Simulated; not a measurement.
# Sc2In2Se2C2, r2SCAN: a self-consistent calculation at fixed positions

Program: an electronic-structure code (development build), plane waves with its own PAW datasets. The cell is a known structure type with other elements put in, then strained and with its atoms displaced. It was generated, and needn't be a real material.

## Input

Lengths are in Å, energies in eV and positions fractional. Keys for the starting density, mixing and convergence are left out.

```yaml
crystal:
  lattice:
    - [1.972945, 3.265675, -0.021612]
    - [-1.898933, 3.222944, -0.049051]
    - [0.059827, -2.288507, 11.981195]
  atoms:
    - { symbol: Sc, position: [0.028423, 0.00419, 0.005194] }
    - { symbol: Sc, position: [0.538027, 0.515932, 0.51787] }
    - { symbol: In, position: [0.68423, 0.774448, 0.195996] }
    - { symbol: In, position: [0.271327, 0.233342, 0.781627] }
    - { symbol: Se, position: [0.237454, 0.189037, 0.603288] }
    - { symbol: Se, position: [0.77206, 0.772193, 0.391199] }
    - { symbol: C, position: [0.630568, 0.596709, 0.853972] }
    - { symbol: C, position: [0.358283, 0.414712, 0.154659] }
kpoints:
  mp_grid: { grid: [5, 6, 2], shift: [0.0, 0.5, 0.5] }
magnetization:
  spin_polarized: false
scf:
  occupations: { method: fermi_dirac }
  lower_state_search: "off"
hamiltonian:
  pseudopotentials: { kind: paw }
  xc: r2scan
basis:
  ecutwfc: 500
```

## Result

- Free energy: -26963.4136 eV per cell, -3370.4267 eV per atom (its zero depends on the PAW datasets)
- Energy extrapolated to zero smearing: -26963.4032 eV per cell
- Valence electrons: 88
- k-points at the start of the run: 30
- Spin: not polarised

Electrons near each atom are the smooth valence density's integral over a sphere (radii in Å: Sc 1.40, In 1.40, Se 1.40, C 1.06). The spheres may overlap, only waves up to 11 Å⁻¹ are summed, and the values aren't ionic charges.

| Atom | Electrons |
|---|---|
| Sc 1 | 9.18 |
| Sc 2 | 9.97 |
| In 3 | 11.79 |
| In 4 | 11.84 |
| Se 5 | 15.83 |
| Se 6 | 15.39 |
| C 7 | 3.47 |
| C 8 | 3.57 |

Long-wave Fourier components of the smooth valence density, as its integral over the cell times exp(-iG·r), in electrons:

| h k l | d, Å | Re | Im |
|---|---|---|---|
| 0 0 1 | 11.955 | -13.2 | 0.73 |
| 0 0 2 | 5.977 | 3.93 | -4.81 |
| 0 0 3 | 3.985 | -8.09 | -0.04 |
| 1 0 0 | 3.343 | -5.54 | -0.45 |
| 1 0 -1 | 3.299 | -17.9 | -2.14 |
| 0 1 0 | 3.271 | 3.39 | 1.31 |
| 0 1 -1 | 3.251 | -20.1 | -0.42 |
| 1 1 -1 | 3.236 | 5.79 | 1.12 |
| 1 1 0 | 3.179 | -23.4 | -7.29 |
| 1 0 1 | 3.146 | 32.4 | -0.99 |
| 1 1 -2 | 3.071 | 24.8 | -2.16 |
| 0 1 1 | 3.067 | 31.8 | 0.53 |
| 1 0 -2 | 3.039 | 22.3 | -1.61 |
| 0 1 -2 | 3.018 | 16.4 | 3.01 |

This state isn't known to be the ground state.
